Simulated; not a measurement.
# F6TiAg, PBE: a self-consistent calculation at fixed positions

Program: an electronic-structure code (development build), plane waves with its own PAW datasets. The cell is strained, with displaced atoms. It was generated, and needn't be a real material.

## Input

Lengths are in Å, energies in eV and positions fractional. Keys for the starting density, mixing and convergence are left out.

```yaml
crystal:
  lattice:
    - [5.202257, 0.041574, 0.118598]
    - [-2.443834, 4.608281, -0.084067]
    - [-0.040233, -3.08754, 4.843168]
  atoms:
    - { symbol: F, position: [0.590174, 0.459523, 0.740846] }
    - { symbol: F, position: [0.456667, 0.572087, 0.280759] }
    - { symbol: Ti, position: [0.507855, 0.977383, 0.470016] }
    - { symbol: F, position: [0.271416, 0.879068, 0.726848] }
    - { symbol: F, position: [0.740775, 0.106861, 0.256411] }
    - { symbol: F, position: [0.854279, 0.122072, 0.725113] }
    - { symbol: F, position: [0.148136, 0.884224, 0.269843] }
    - { symbol: Ag, position: [0.003139, 0.025361, 0.015943] }
kpoints:
  mp_grid: { grid: [4, 5, 4], shift: [0.0, 0.0, 0.5] }
magnetization:
  spin_polarized: false
scf:
  occupations: { method: fermi_dirac }
  lower_state_search: "off"
hamiltonian:
  pseudopotentials: { kind: paw }
  xc: pbe
basis:
  ecutwfc: 420
```

## Result

- Free energy: -14943.1991 eV per cell, -1867.8999 eV per atom (its zero depends on the PAW datasets)
- Energy extrapolated to zero smearing: -14943.1192 eV per cell
- Valence electrons: 73
- k-points at the start of the run: 40
- Spin: not polarised

Electrons near each atom are the smooth valence density's integral over a sphere (radii in Å: F 0.96, Ti 1.40, Ag 1.40). The spheres may overlap, only waves up to 11 Å⁻¹ are summed, and the values aren't ionic charges.

| Atom | Electrons |
|---|---|
| F 1 | 6.65 |
| F 2 | 6.75 |
| Ti 3 | 12.20 |
| F 4 | 6.65 |
| F 5 | 6.75 |
| F 6 | 6.69 |
| F 7 | 6.69 |
| Ag 8 | 17.89 |

Long-wave Fourier components of the smooth valence density, as the integral over the cell of the density times exp(-iG·r), in electrons:

| h k l | d, Å | Re | Im |
|---|---|---|---|
| 0 0 1 | 4.824 | 2.00 | -3.10 |
| 1 0 0 | 4.434 | 1.38 | 1.81 |
| 0 1 -1 | 4.416 | 1.06 | -0.07 |
| 1 -1 0 | 4.214 | 5.01 | 3.95 |
| 0 1 0 | 3.887 | 29.2 | 0.26 |
| 1 -1 1 | 3.851 | 27.2 | -0.90 |
| 1 0 -1 | 3.840 | 25.3 | -0.34 |
| 1 0 1 | 2.888 | 17.2 | 0.20 |
| 0 1 -2 | 2.860 | 14.7 | 0.13 |
| 1 -1 -1 | 2.761 | 13.4 | 0.99 |
| 1 1 -1 | 2.703 | 7.66 | -0.83 |
| 1 -2 1 | 2.605 | 4.67 | 1.06 |
| 2 -1 0 | 2.598 | -0.95 | 1.24 |
| 1 -1 2 | 2.466 | 5.80 | 0.00 |

This state isn't known to be the ground state.
